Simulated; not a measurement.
# Br4Cu4Se4Hg4, LDA +U: a self-consistent calculation at fixed positions

Program: an electronic-structure code (development build), plane waves with its own PAW datasets. The cell is a slab in vacuum. It was generated, and needn't be a real material.

## Input

Lengths are in Å, energies in eV and positions fractional. Keys for the starting density, mixing and convergence are left out.

```yaml
crystal:
  lattice:
    - [9.001568, 0.0, 0.0]
    - [-0.07856, 9.903675, 0.0]
    - [0.0, 0.0, 16.617176]
  atoms:
    - { symbol: Br, position: [0.462361, 0.250283, 0.059037], spin: 0.0 }
    - { symbol: Br, position: [0.561411, 0.752587, 0.059223], spin: 0.0 }
    - { symbol: Cu, position: [0.218222, 0.116407, 0.065773], spin: 1.0 }
    - { symbol: Cu, position: [0.221936, 0.422325, 0.053968], spin: 1.0 }
    - { symbol: Cu, position: [0.794784, 0.586098, 0.052755], spin: 1.0 }
    - { symbol: Cu, position: [0.779055, 0.915239, 0.06014], spin: 1.0 }
    - { symbol: Br, position: [0.014802, 0.272956, 0.071234], spin: 0.0 }
    - { symbol: Br, position: [0.968321, 0.746529, 0.080815], spin: 0.0 }
    - { symbol: Se, position: [0.761342, 0.03342, 0.181256], spin: 0.0 }
    - { symbol: Se, position: [0.775662, 0.486978, 0.183003], spin: 0.0 }
    - { symbol: Se, position: [0.239217, 0.51824, 0.182078], spin: 0.0 }
    - { symbol: Se, position: [0.234982, 0.995618, 0.198753], spin: 0.0 }
    - { symbol: Hg, position: [0.777769, 0.239019, 0.182801], spin: 0.0 }
    - { symbol: Hg, position: [0.22187, 0.731146, 0.193208], spin: 0.0 }
    - { symbol: Hg, position: [0.496833, 0.001945, 0.184472], spin: 0.0 }
    - { symbol: Hg, position: [0.504368, 0.501053, 0.193874], spin: 0.0 }
kpoints:
  mp_grid: { grid: [2, 2, 1], shift: [0.5, 0.5, 0.0] }
magnetization:
  spin_polarized: true
scf:
  occupations: { method: fermi_dirac }
hamiltonian:
  pseudopotentials: { kind: paw }
  xc: lda
  hubbard:
    projectors: all-electron-ortho-atomic
    sites: [{ species: Cu, l: d, u_eff: 6.96 }]
basis:
  ecutwfc: 420
```

## Result

- Free energy: -112615.3329 eV per cell, -7038.4583 eV per atom (its zero depends on the PAW datasets)
- Energy extrapolated to zero smearing: -112615.3329 eV per cell
- Valence electrons: 248
- k-points at the start of the run: 2
- Spin: collinear, with every site's spin moment under 0.01 μB

Electrons near each atom are the smooth valence density's integral over a sphere (radii in Å: Br 1.40, Cu 1.40, Se 1.40, Hg 1.40). The spheres may overlap, only waves up to 11 Å⁻¹ are summed, and the values aren't ionic charges.

| Atom | Electrons |
|---|---|
| Br 1 | 6.02 |
| Br 2 | 6.05 |
| Cu 3 | 18.33 |
| Cu 4 | 18.36 |
| Cu 5 | 18.46 |
| Cu 6 | 18.43 |
| Br 7 | 6.13 |
| Br 8 | 6.17 |
| Se 9 | 15.85 |
| Se 10 | 15.12 |
| Se 11 | 15.58 |
| Se 12 | 15.07 |
| Hg 13 | 19.08 |
| Hg 14 | 18.86 |
| Hg 15 | 18.70 |
| Hg 16 | 18.65 |

Long-wave Fourier components of the smooth valence density, as the integral over the cell of the density times exp(-iG·r), in electrons:

| h k l | d, Å | Re | Im |
|---|---|---|---|
| 0 0 1 | 16.617 | 149 | -169 |
| 0 1 0 | 9.904 | -4.52 | -4.49 |
| 1 0 0 | 9.001 | -9.32 | 1.25 |
| 0 1 1 | 8.507 | -7.01 | -3.43 |
| 0 1 -1 | 8.507 | -1.76 | -4.57 |
| 0 0 2 | 8.309 | -24.4 | -162 |
| 1 0 1 | 7.915 | 3.74 | 19.9 |
| 1 0 -1 | 7.915 | 5.99 | -12.2 |
| 1 -1 0 | 6.688 | -2.11 | 4.72 |
| 1 1 0 | 6.635 | -5.36 | 5.67 |
| 0 1 2 | 6.365 | -9.23 | -0.61 |
| 0 1 -2 | 6.365 | 1.00 | -2.23 |
| 1 -1 1 | 6.204 | 21.6 | 28.2 |
| 1 -1 -1 | 6.204 | 18.0 | -18.1 |

This state isn't known to be the ground state.
